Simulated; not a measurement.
# Al2ErNi2, PBE: a self-consistent calculation at fixed positions

Program: an electronic-structure code (development build), plane waves with its own PAW datasets. The cell is a known structure type with other elements put in, then strained and with its atoms displaced. It was generated, and needn't be a real material.

## Input

Lengths are in Å, energies in eV and positions fractional. Keys for the starting density, mixing and convergence are left out.

```yaml
crystal:
  lattice:
    - [7.1e-05, 3.88739, -0.004689]
    - [3.91035, 7.1e-05, 0.01173]
    - [1.940054, 1.949789, -5.028039]
  atoms:
    - { symbol: Al, position: [0.341655, 0.373717, 0.249655] }
    - { symbol: Al, position: [0.622785, 0.612024, 0.7561] }
    - { symbol: Er, position: [0.046094, 0.055, 0.977911] }
    - { symbol: Ni, position: [0.731357, 0.260802, 0.506743] }
    - { symbol: Ni, position: [0.235612, 0.707116, 0.504126] }
kpoints:
  mp_grid: { grid: [5, 5, 4], shift: [0.0, 0.5, 0.5] }
magnetization:
  spin_polarized: false
scf:
  occupations: { method: fermi_dirac }
  lower_state_search: "off"
hamiltonian:
  pseudopotentials: { kind: paw }
  xc: pbe
basis:
  ecutwfc: 420
```

## Result

- Free energy: -24842.0288 eV per cell, -4968.4058 eV per atom (its zero depends on the PAW datasets)
- Energy extrapolated to zero smearing: -24841.7281 eV per cell
- Valence electrons: 64
- k-points at the start of the run: 50
- Spin: not polarised

Electrons near each atom are the smooth valence density's integral over a sphere (radii in Å: Al 1.40, Er 1.40, Ni 1.38). The spheres may overlap, only waves up to 11 Å⁻¹ are summed, and the values aren't ionic charges.

| Atom | Electrons |
|---|---|
| Al 1 | 2.66 |
| Al 2 | 2.71 |
| Er 3 | 20.11 |
| Ni 4 | 17.92 |
| Ni 5 | 17.93 |

Long-wave Fourier components of the smooth valence density, as its integral over the cell times exp(-iG·r), in electrons:

| h k l | d, Å | Re | Im |
|---|---|---|---|
| 0 0 1 | 5.032 | -13.9 | 3.68 |
| 0 1 0 | 3.652 | 8.83 | -6.12 |
| 0 1 1 | 3.637 | 19.7 | -3.07 |
| 1 0 1 | 3.629 | 14.6 | -2.62 |
| 1 0 0 | 3.623 | 13.9 | -4.85 |
| 1 1 1 | 2.757 | -12.6 | -10.8 |
| 1 -1 0 | 2.757 | -11.3 | 0.75 |
| 0 1 -1 | 2.554 | 15.6 | -5.48 |
| 1 0 2 | 2.543 | 13.2 | -0.15 |
| 0 1 2 | 2.538 | 8.51 | -1.04 |
| 1 0 -1 | 2.537 | 12.5 | -5.25 |
| 0 0 2 | 2.516 | 36.5 | 1.82 |
| 1 -1 1 | 2.424 | 35.9 | 1.64 |
| 1 1 0 | 2.420 | 33.2 | -2.47 |

This state isn't known to be the ground state.
